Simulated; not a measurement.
# Co4Sn4, a composed functional: a self-consistent calculation at fixed positions

Program: an electronic-structure code (development build), plane waves with its own PAW datasets. The cell is a known structure type with other elements put in, at an estimated volume. It was generated, and needn't be a real material.

## Input

Lengths are in Å, energies in eV and positions fractional. Keys for the starting density, mixing and convergence are left out.

```yaml
crystal:
  lattice:
    - [6.94003287, 0.0, 0.0]
    - [0.0, 3.71881406, 0.0]
    - [0.0, 0.0, 5.12062993]
  atoms:
    - { symbol: Co, position: [0.17709, 0.25, 0.11988] }
    - { symbol: Co, position: [0.32291, 0.75, 0.61988] }
    - { symbol: Co, position: [0.67709, 0.25, 0.38012] }
    - { symbol: Co, position: [0.82291, 0.75, 0.88012] }
    - { symbol: Sn, position: [0.0363, 0.25, 0.6141] }
    - { symbol: Sn, position: [0.4637, 0.75, 0.1141] }
    - { symbol: Sn, position: [0.5363, 0.25, 0.8859] }
    - { symbol: Sn, position: [0.9637, 0.75, 0.3859] }
kpoints:
  mp_grid: { grid: [3, 5, 4], shift: [0.5, 0.5, 0.0] }
magnetization:
  spin_polarized: false
scf:
  occupations: { method: fermi_dirac }
  lower_state_search: "off"
hamiltonian:
  pseudopotentials: { kind: paw }
  xc: { exchange: slater, correlation: none }
basis:
  ecutwfc: 420
```

## Result

- Free energy: -42980.3013 eV per cell, -5372.5377 eV per atom (its zero depends on the PAW datasets)
- Energy extrapolated to zero smearing: -42980.1579 eV per cell
- Valence electrons: 124
- k-points at the start of the run: 18
- Spin: not polarised

Electrons near each atom are the smooth valence density's integral over a sphere (radii in Å: Co 1.39, Sn 1.40). The spheres may overlap, only waves up to 11 Å⁻¹ are summed, and the values aren't ionic charges.

| Atom | Electrons |
|---|---|
| Co 1 | 16.47 |
| Co 2 | 16.47 |
| Co 3 | 16.47 |
| Co 4 | 16.47 |
| Sn 5 | 12.99 |
| Sn 6 | 12.99 |
| Sn 7 | 12.99 |
| Sn 8 | 12.99 |

Long-wave Fourier components of the smooth valence density, as its integral over the cell times exp(-iG·r), in electrons:

| h k l | d, Å | Re | Im |
|---|---|---|---|
| 1 0 1 | 4.120 | -11.3 | 0.00 |
| 1 0 -1 | 4.120 | -11.3 | 0.00 |
| 2 0 0 | 3.470 | -0.09 | 0.00 |
| 0 1 1 | 3.009 | -13.1 | 0.00 |
| 0 1 -1 | 3.009 | 13.1 | 0.00 |
| 2 0 1 | 2.873 | -17.6 | 0.00 |
| 2 0 -1 | 2.873 | 17.6 | 0.00 |
| 1 1 1 | 2.761 | -26.3 | 0.00 |
| 1 1 -1 | 2.761 | -26.3 | 0.00 |
| 1 -1 1 | 2.761 | 26.3 | 0.00 |
| 1 -1 -1 | 2.761 | 26.3 | 0.00 |
| 0 0 2 | 2.560 | 6.88 | 0.00 |
| 2 1 0 | 2.537 | -48.3 | 0.00 |
| 2 -1 0 | 2.537 | 48.3 | 0.00 |

This state isn't known to be the ground state.
